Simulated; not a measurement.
# Ga4Br4Te4, r2SCAN: a self-consistent calculation at fixed positions

Program: an electronic-structure code (development build), plane waves with its own PAW datasets. The cell is a known structure type with other elements put in, at an estimated volume, with no exact symmetry. It was generated, and needn't be a real material.

## Input

Lengths are in Å, energies in eV and positions fractional. Keys for the starting density, mixing and convergence are left out.

```yaml
crystal:
  lattice:
    - [6.06326772, 0.00346416, -0.12000147]
    - [0.00856303, 14.66389812, 0.21166098]
    - [-0.08370597, 0.05972626, 4.23140432]
  atoms:
    - { symbol: Ga, position: [0.0215, 0.315674, 0.015568] }
    - { symbol: Ga, position: [0.988506, 0.685447, 0.979991] }
    - { symbol: Ga, position: [0.530324, 0.189138, 0.490789] }
    - { symbol: Ga, position: [0.482107, 0.815981, 0.519082] }
    - { symbol: Br, position: [0.273509, 0.427761, 0.997196] }
    - { symbol: Br, position: [0.741374, 0.568708, 0.98181] }
    - { symbol: Br, position: [0.76084, 0.073728, 0.492728] }
    - { symbol: Br, position: [0.237751, 0.927748, 0.499102] }
    - { symbol: Te, position: [0.240148, 0.154174, 0.9843] }
    - { symbol: Te, position: [0.752581, 0.849349, 0.002937] }
    - { symbol: Te, position: [0.739519, 0.346411, 0.503316] }
    - { symbol: Te, position: [0.258942, 0.655641, 0.526983] }
kpoints:
  mp_grid: { grid: [3, 2, 4], shift: [0.5, 0.5, 0.5] }
magnetization:
  spin_polarized: false
scf:
  occupations: { method: fermi_dirac }
  lower_state_search: "off"
hamiltonian:
  pseudopotentials: { kind: paw }
  xc: r2scan
basis:
  ecutwfc: 500
```

## Result

- Free energy: -54319.3905 eV per cell, -4526.6159 eV per atom (its zero depends on the PAW datasets)
- Energy extrapolated to zero smearing: -54319.3905 eV per cell
- Valence electrons: 144
- k-points at the start of the run: 12
- Spin: not polarised

Electrons near each atom are the smooth valence density's integral over a sphere (radii in Å: Ga 1.40, Br 1.40, Te 1.40). The spheres may overlap, only waves up to 11 Å⁻¹ are summed, and the values aren't ionic charges.

| Atom | Electrons |
|---|---|
| Ga 1 | 12.03 |
| Ga 2 | 12.01 |
| Ga 3 | 12.11 |
| Ga 4 | 12.12 |
| Br 5 | 6.17 |
| Br 6 | 6.15 |
| Br 7 | 6.21 |
| Br 8 | 6.21 |
| Te 9 | 14.05 |
| Te 10 | 14.07 |
| Te 11 | 14.10 |
| Te 12 | 14.09 |

Long-wave Fourier components of the smooth valence density, as its integral over the cell times exp(-iG·r), in electrons:

| h k l | d, Å | Re | Im |
|---|---|---|---|
| 0 1 0 | 14.659 | 0.02 | -0.41 |
| 0 2 0 | 7.330 | -38.1 | 1.09 |
| 1 0 0 | 6.060 | -0.78 | 0.22 |
| 1 1 0 | 5.604 | -13.1 | 0.52 |
| 1 -1 0 | 5.596 | -15.8 | 0.61 |
| 0 3 0 | 4.886 | 0.03 | 1.00 |
| 1 2 0 | 4.675 | -27.1 | -0.77 |
| 1 -2 0 | 4.666 | 27.6 | 2.23 |
| 0 0 1 | 4.228 | 0.04 | 4.50 |
| 0 1 1 | 4.093 | -9.63 | -1.20 |
| 0 1 -1 | 4.032 | -0.82 | 1.30 |
| 1 3 0 | 3.808 | 34.1 | -2.27 |
| 1 -3 0 | 3.800 | 36.5 | -0.83 |
| 0 2 1 | 3.708 | 4.21 | -1.65 |

This state isn't known to be the ground state.
